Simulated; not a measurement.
# W2Fe2O8Si, r2SCAN: a self-consistent calculation at fixed positions

Program: an electronic-structure code (development build), plane waves with its own PAW datasets. The cell is a crystal's, with a point defect. It was generated, and needn't be a real material.

## Input

Lengths are in Å, energies in eV and positions fractional. Keys for the starting density, mixing and convergence are left out.

```yaml
crystal:
  lattice:
    - [4.996429, -0.022909, -0.051849]
    - [-0.027588, 5.908007, -0.028501]
    - [-0.069766, -0.024693, 5.186624]
  atoms:
    - { symbol: W, position: [0.995328, 0.168177, 0.244695] }
    - { symbol: W, position: [0.987818, 0.825369, 0.753865] }
    - { symbol: Fe, position: [0.505422, 0.321127, 0.748248] }
    - { symbol: Fe, position: [0.502473, 0.679733, 0.254489] }
    - { symbol: O, position: [0.214053, 0.099796, 0.570591] }
    - { symbol: O, position: [0.797644, 0.116831, 0.920137] }
    - { symbol: O, position: [0.780076, 0.897187, 0.415866] }
    - { symbol: O, position: [0.209904, 0.893676, 0.097449] }
    - { symbol: O, position: [0.255494, 0.38656, 0.096709] }
    - { symbol: O, position: [0.730481, 0.396743, 0.402636] }
    - { symbol: O, position: [0.734247, 0.61042, 0.900934] }
    - { symbol: O, position: [0.268559, 0.609281, 0.589136] }
    - { symbol: Si, position: [0.530657, 0.991247, 0.982428] }
kpoints:
  mp_grid: { grid: [4, 3, 4], shift: [0.5, 0.0, 0.5] }
magnetization:
  spin_polarized: false
scf:
  occupations: { method: fermi_dirac, width: 0.0261 }
  lower_state_search: "off"
hamiltonian:
  pseudopotentials: { kind: paw }
  xc: r2scan
total_charge: 2
basis:
  ecutwfc: 500
```

## Result

- Free energy: -34966.8271 eV per cell, -2689.7559 eV per atom (its zero depends on the PAW datasets)
- Energy extrapolated to zero smearing: -34966.8164 eV per cell
- Valence electrons: 110
- k-points at the start of the run: 24
- Spin: not polarised

Electrons near each atom are the smooth valence density's integral over a sphere (radii in Å: W 1.40, Fe 1.40, O 0.95, Si 1.40). The spheres may overlap, only waves up to 11 Å⁻¹ are summed, and the values aren't ionic charges.

| Atom | Electrons |
|---|---|
| W 1 | 12.43 |
| W 2 | 12.24 |
| Fe 3 | 15.31 |
| Fe 4 | 15.39 |
| O 5 | 5.61 |
| O 6 | 5.98 |
| O 7 | 5.64 |
| O 8 | 5.77 |
| O 9 | 5.52 |
| O 10 | 5.51 |
| O 11 | 5.55 |
| O 12 | 5.48 |
| Si 13 | 4.92 |

Long-wave Fourier components of the smooth valence density, as its integral over the cell times exp(-iG·r), in electrons:

| h k l | d, Å | Re | Im |
|---|---|---|---|
| 0 1 0 | 5.908 | 1.11 | 0.28 |
| 0 0 1 | 5.185 | 1.66 | -0.84 |
| 1 0 0 | 4.995 | -5.75 | 2.09 |
| 0 1 -1 | 3.916 | -4.56 | -0.05 |
| 0 1 1 | 3.878 | 7.98 | -1.58 |
| 1 -1 0 | 3.832 | 22.9 | 0.48 |
| 1 1 0 | 3.797 | 22.4 | -0.41 |
| 1 0 -1 | 3.641 | 1.73 | 1.09 |
| 1 0 1 | 3.555 | -0.85 | 0.39 |
| 1 -1 -1 | 3.100 | -32.3 | 0.70 |
| 1 1 -1 | 3.100 | 30.8 | 0.59 |
| 1 -1 1 | 3.064 | 30.3 | 0.43 |
| 1 1 1 | 3.028 | -32.4 | -0.16 |
| 0 2 0 | 2.954 | -13.6 | -0.20 |

This state isn't known to be the ground state.
